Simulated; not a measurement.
# Mn3ZnN, a composed functional: a self-consistent calculation at fixed positions

Program: an electronic-structure code (development build), plane waves with its own PAW datasets. The cell matches entry 1009051 of the Crystallography Open Database, at 0.975 times its volume per atom.

## Input

Lengths are in Å, energies in eV and positions fractional. Keys for the starting density, mixing and convergence are left out.

```yaml
crystal:
  lattice:
    - [3.869111, 0.0, 0.0]
    - [0.0, 3.869111, 0.0]
    - [0.0, 0.0, 3.869111]
  atoms:
    - { symbol: Mn, position: [0.0, 0.5, 0.5], spin: 4.5 }
    - { symbol: Mn, position: [0.5, 0.0, 0.5], spin: 4.5 }
    - { symbol: Mn, position: [0.5, 0.5, 0.0], spin: 4.5 }
    - { symbol: Zn, position: [0.0, 0.0, 0.0], spin: 0.0 }
    - { symbol: "N", position: [0.5, 0.5, 0.5], spin: 0.0 }
kpoints:
  mp_grid: { grid: [5, 5, 5], shift: [0, 0, 0] }
magnetization:
  spin_polarized: true
scf:
  occupations: { method: fermi_dirac }
hamiltonian:
  pseudopotentials: { kind: paw }
  xc:
    exchange: pbe
    correlation: pbe
    exx: { coeff: 0.471, omega: 0.236 }
basis:
  ecutwfc: 420
```

## Result

- Free energy: -15397.1718 eV per cell, -3079.4344 eV per atom (its zero depends on the PAW datasets)
- Energy extrapolated to zero smearing: -15397.1549 eV per cell
- Valence electrons: 62
- k-points at the start of the run: 10
- Spin: collinear
- Total spin moment of the cell: about 3.8 μB

Electrons near each atom are the smooth valence density's integral over a sphere (radii in Å: Mn 1.40, Zn 1.40, N 1.02). The spheres may overlap, only waves up to 11 Å⁻¹ are summed, and the values aren't ionic charges. The spin moments are the program's own, from other spheres that don't overlap.

| Atom | Electrons | Spin moment, μB |
|---|---|---|
| Mn 1 | 14.93 | 3.58 |
| Mn 2 | 14.93 | 3.58 |
| Mn 3 | 14.95 | -3.60 |
| Zn 4 | 11.62 | -0.13 |
| N 5 | 5.39 | -0.05 |

Long-wave Fourier components of the smooth valence density, as its integral over the cell times exp(-iG·r), in electrons:

| h k l | d, Å | Re | Im |
|---|---|---|---|
| 0 0 1 | 3.869 | -6.12 | 0.00 |
| 0 1 0 | 3.869 | -6.17 | 0.00 |
| 1 0 0 | 3.869 | -6.17 | 0.00 |
| 0 1 1 | 2.736 | 1.46 | 0.00 |
| 0 1 -1 | 2.736 | 1.46 | 0.00 |
| 1 0 1 | 2.736 | 1.46 | 0.00 |
| 1 0 -1 | 2.736 | 1.46 | 0.00 |
| 1 1 0 | 2.736 | 1.43 | 0.00 |
| 1 -1 0 | 2.736 | 1.43 | 0.00 |
| 1 1 1 | 2.234 | 29.4 | 0.00 |
| 1 1 -1 | 2.234 | 29.4 | 0.00 |
| 1 -1 1 | 2.234 | 29.4 | 0.00 |
| 1 -1 -1 | 2.234 | 29.4 | 0.00 |
| 0 0 2 | 1.935 | 30.1 | 0.00 |

This state isn't known to be the ground state.
